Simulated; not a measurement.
# PdO2Hg2, a composed functional: a self-consistent calculation at fixed positions

Program: an electronic-structure code (development build), plane waves with its own PAW datasets. The cell is a known structure type with other elements put in, at an estimated volume. It was generated, and needn't be a real material.

## Input

Lengths are in Å, energies in eV and positions fractional. Keys for the starting density, mixing and convergence are left out.

```yaml
crystal:
  lattice:
    - [0.0, 3.157261, 0.0]
    - [4.781213, 0.0, 0.0]
    - [2.390606, 1.57863, -5.194349]
  atoms:
    - { symbol: Pd, position: [0.0, 0.0, 0.0] }
    - { symbol: O, position: [0.3627, 0.8627, 0.2746] }
    - { symbol: O, position: [0.6373, 0.1373, 0.7254] }
    - { symbol: Hg, position: [0.35758, 0.35758, 0.28484] }
    - { symbol: Hg, position: [0.64242, 0.64242, 0.71516] }
kpoints:
  mp_grid: { grid: [6, 4, 4], shift: [0.5, 0.0, 0.0] }
magnetization:
  spin_polarized: false
scf:
  occupations: { method: fermi_dirac }
  lower_state_search: "off"
hamiltonian:
  pseudopotentials: { kind: paw }
  xc:
    exchange: { pbe: { weight: 1.0, kappa: 0.819, mu: 0.2167 } }
    correlation: pbesol
basis:
  ecutwfc: 420
```

## Result

- Free energy: -35762.9964 eV per cell, -7152.5993 eV per atom (its zero depends on the PAW datasets)
- Energy extrapolated to zero smearing: -35762.9565 eV per cell
- Valence electrons: 70
- k-points at the start of the run: 30
- Spin: not polarised

Electrons near each atom are the smooth valence density's integral over a sphere (radii in Å: Pd 1.40, O 0.95, Hg 1.40). The spheres may overlap, only waves up to 11 Å⁻¹ are summed, and the values aren't ionic charges.

| Atom | Electrons |
|---|---|
| Pd 1 | 17.31 |
| O 2 | 5.50 |
| O 3 | 5.50 |
| Hg 4 | 18.48 |
| Hg 5 | 18.48 |

Long-wave Fourier components of the smooth valence density, as its integral over the cell times exp(-iG·r), in electrons:

| h k l | d, Å | Re | Im |
|---|---|---|---|
| 0 0 1 | 5.194 | 6.36 | 0.00 |
| 0 1 0 | 4.343 | 1.45 | 0.00 |
| 0 1 1 | 4.343 | 1.45 | 0.00 |
| 1 0 0 | 3.021 | -9.76 | 0.00 |
| 1 0 1 | 3.021 | -9.76 | 0.00 |
| 0 1 2 | 2.805 | 24.9 | 0.00 |
| 0 1 -1 | 2.805 | 24.9 | 0.00 |
| 1 1 1 | 2.635 | 24.6 | 0.00 |
| 1 -1 0 | 2.635 | 24.6 | 0.00 |
| 0 0 2 | 2.597 | -17.0 | 0.00 |
| 0 2 1 | 2.391 | 36.5 | 0.00 |
| 1 1 0 | 2.350 | 6.15 | 0.00 |
| 1 1 2 | 2.350 | 6.15 | 0.00 |
| 1 -1 -1 | 2.350 | 6.15 | 0.00 |

This state isn't known to be the ground state.
